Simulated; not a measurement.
# O6Ba2MoMn, PBE +U: a self-consistent calculation at fixed positions

Program: an electronic-structure code (development build), plane waves with its own PAW datasets. The cell is strained, with displaced atoms. It was generated, and needn't be a real material.

## Input

Lengths are in Å, energies in eV and positions fractional. Keys for the starting density, mixing and convergence are left out.

```yaml
crystal:
  lattice:
    - [-0.011509, 4.121108, 4.128176]
    - [4.101053, -0.006256, 4.122923]
    - [4.082094, 4.096895, 0.012704]
  atoms:
    - { symbol: O, position: [0.743715, 0.24055, 0.2588], spin: 0.0 }
    - { symbol: O, position: [0.252564, 0.702674, 0.29854], spin: 0.0 }
    - { symbol: O, position: [0.254481, 0.74562, 0.76427], spin: 0.0 }
    - { symbol: O, position: [0.763678, 0.309431, 0.699845], spin: 0.0 }
    - { symbol: O, position: [0.271026, 0.241155, 0.738372], spin: 0.0 }
    - { symbol: O, position: [0.712339, 0.717513, 0.258303], spin: 0.0 }
    - { symbol: Ba, position: [0.254608, 0.256718, 0.212556], spin: 0.0 }
    - { symbol: Ba, position: [0.717099, 0.760331, 0.750477], spin: 0.0 }
    - { symbol: Mo, position: [0.477028, 0.497354, 0.508588], spin: 2.0 }
    - { symbol: Mn, position: [0.987319, 0.992272, 0.030925], spin: 4.5 }
kpoints:
  mp_grid: { grid: [4, 4, 4], shift: [0.5, 0.5, 0.0] }
magnetization:
  spin_polarized: true
scf:
  occupations: { method: fermi_dirac, width: 0.0261 }
  lower_state_search: "off"
hamiltonian:
  pseudopotentials: { kind: paw }
  xc: pbe
  hubbard:
    projectors: all-electron-ortho-atomic
    sites:
      - { species: Mn, l: d, u: 2.75, j: 0.42 }
      - { species: Mo, l: d, u: 3.17, j: 0.66 }
basis:
  ecutwfc: 420
```

## Result

- Free energy: -24162.6624 eV per cell, -2416.2662 eV per atom (its zero depends on the PAW datasets)
- Energy extrapolated to zero smearing: -24162.6624 eV per cell
- Valence electrons: 85
- k-points at the start of the run: 32
- Spin: collinear
- Total spin moment of the cell: about 5.0 μB

Electrons near each atom are the smooth valence density's integral over a sphere (radii in Å: O 0.95, Ba 1.40, Mo 1.40, Mn 1.40). The spheres may overlap, only waves up to 11 Å⁻¹ are summed, and the values aren't ionic charges. The spin moments are the program's own, from other spheres that don't overlap.

| Atom | Electrons | Spin moment, μB |
|---|---|---|
| O 1 | 5.70 | 0.04 |
| O 2 | 5.79 | 0.02 |
| O 3 | 5.66 | 0.02 |
| O 4 | 5.66 | 0.03 |
| O 5 | 5.71 | 0.02 |
| O 6 | 5.72 | 0.03 |
| Ba 7 | 7.39 | 0.00 |
| Ba 8 | 7.41 | 0.00 |
| Mo 9 | 13.66 | 0.10 |
| Mn 10 | 14.31 | 3.87 |

Long-wave Fourier components of the smooth valence density, as its integral over the cell times exp(-iG·r), in electrons:

| h k l | d, Å | Re | Im |
|---|---|---|---|
| 1 0 0 | 4.761 | -1.28 | -0.64 |
| 0 1 0 | 4.753 | -1.99 | 0.40 |
| 1 1 1 | 4.743 | 1.29 | -2.36 |
| 0 0 1 | 4.724 | -0.47 | -1.64 |
| 1 1 0 | 4.119 | 20.9 | 0.47 |
| 1 0 1 | 4.112 | 21.7 | -2.29 |
| 0 1 1 | 4.097 | 21.0 | -1.34 |
| 2 1 1 | 2.917 | 15.6 | 2.53 |
| 1 -1 0 | 2.913 | 15.1 | 1.95 |
| 1 2 1 | 2.908 | 14.9 | -2.57 |
| 0 1 -1 | 2.904 | 16.4 | 2.17 |
| 1 0 -1 | 2.902 | 14.0 | 2.48 |
| 1 1 2 | 2.892 | 14.3 | 2.75 |
| 2 0 1 | 2.487 | 2.64 | -2.01 |

This state isn't known to be the ground state.
